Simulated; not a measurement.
# Cs2Y2Cd2Se6, PBE: a self-consistent calculation at fixed positions

Program: an electronic-structure code (development build), plane waves with its own PAW datasets. The cell is a slab in vacuum. It was generated, and needn't be a real material.

## Input

Lengths are in Å, energies in eV and positions fractional. Keys for the starting density, mixing and convergence are left out.

```yaml
crystal:
  lattice:
    - [8.531347, 0.0, 0.0]
    - [-0.539189, 11.173264, 0.0]
    - [0.0, 0.0, 21.95423243]
  atoms:
    - { symbol: Cs, position: [0.602891, 0.746993, 0.51151141] }
    - { symbol: Cs, position: [0.494537, 0.245364, 0.41819565] }
    - { symbol: "Y", position: [0.076813, 0.984695, 0.56044375] }
    - { symbol: "Y", position: [0.101349, 0.489631, 0.57634793] }
    - { symbol: Cd, position: [0.110045, 0.754691, 0.46972441] }
    - { symbol: Cd, position: [0.932259, 0.25349, 0.46948752] }
    - { symbol: Se, position: [0.272913, 0.947174, 0.44070866] }
    - { symbol: Se, position: [0.815134, 0.46296, 0.49142933] }
    - { symbol: Se, position: [0.811865, 0.025593, 0.49609302] }
    - { symbol: Se, position: [0.259353, 0.534604, 0.45230482] }
    - { symbol: Se, position: [0.995188, 0.752038, 0.58180436] }
    - { symbol: Se, position: [0.207389, 0.257766, 0.55502136] }
kpoints:
  mp_grid: { grid: [2, 2, 1], shift: [0.5, 0.5, 0.0] }
magnetization:
  spin_polarized: false
scf:
  occupations: { method: fermi_dirac }
hamiltonian:
  pseudopotentials: { kind: paw }
  xc: pbe
basis:
  ecutwfc: 420
```

## Result

- Free energy: -68371.7271 eV per cell, -5697.6439 eV per atom (its zero depends on the PAW datasets)
- Energy extrapolated to zero smearing: -68371.7241 eV per cell
- Valence electrons: 176
- k-points at the start of the run: 2
- Spin: not polarised

Electrons near each atom are the smooth valence density's integral over a sphere (radii in Å: Cs 1.40, Y 1.40, Cd 1.40, Se 1.40). The spheres may overlap, only waves up to 11 Å⁻¹ are summed, and the values aren't ionic charges.

| Atom | Electrons |
|---|---|
| Cs 1 | 6.68 |
| Cs 2 | 6.67 |
| Y 3 | 8.78 |
| Y 4 | 8.68 |
| Cd 5 | 18.67 |
| Cd 6 | 18.57 |
| Se 7 | 14.89 |
| Se 8 | 14.88 |
| Se 9 | 14.95 |
| Se 10 | 14.83 |
| Se 11 | 15.04 |
| Se 12 | 14.93 |

Long-wave Fourier components of the smooth valence density, as its integral over the cell times exp(-iG·r), in electrons:

| h k l | d, Å | Re | Im |
|---|---|---|---|
| 0 0 1 | 21.954 | -165 | -0.90 |
| 0 1 0 | 11.173 | -0.58 | 2.75 |
| 0 0 2 | 10.977 | 137 | 3.55 |
| 0 1 1 | 9.958 | -3.55 | -3.67 |
| 0 1 -1 | 9.958 | 4.61 | -0.49 |
| 1 0 0 | 8.521 | 62.3 | -26.6 |
| 1 0 1 | 7.944 | -60.2 | 35.9 |
| 1 0 -1 | 7.944 | -57.4 | 9.78 |
| 0 1 2 | 7.830 | 5.40 | 2.53 |
| 0 1 -2 | 7.830 | -6.28 | -1.98 |
| 0 0 3 | 7.318 | -97.5 | -8.94 |
| 1 -1 0 | 6.939 | -14.0 | -4.80 |
| 1 0 2 | 6.731 | 51.9 | -33.7 |
| 1 0 -2 | 6.731 | 46.3 | 8.61 |

This state isn't known to be the ground state.
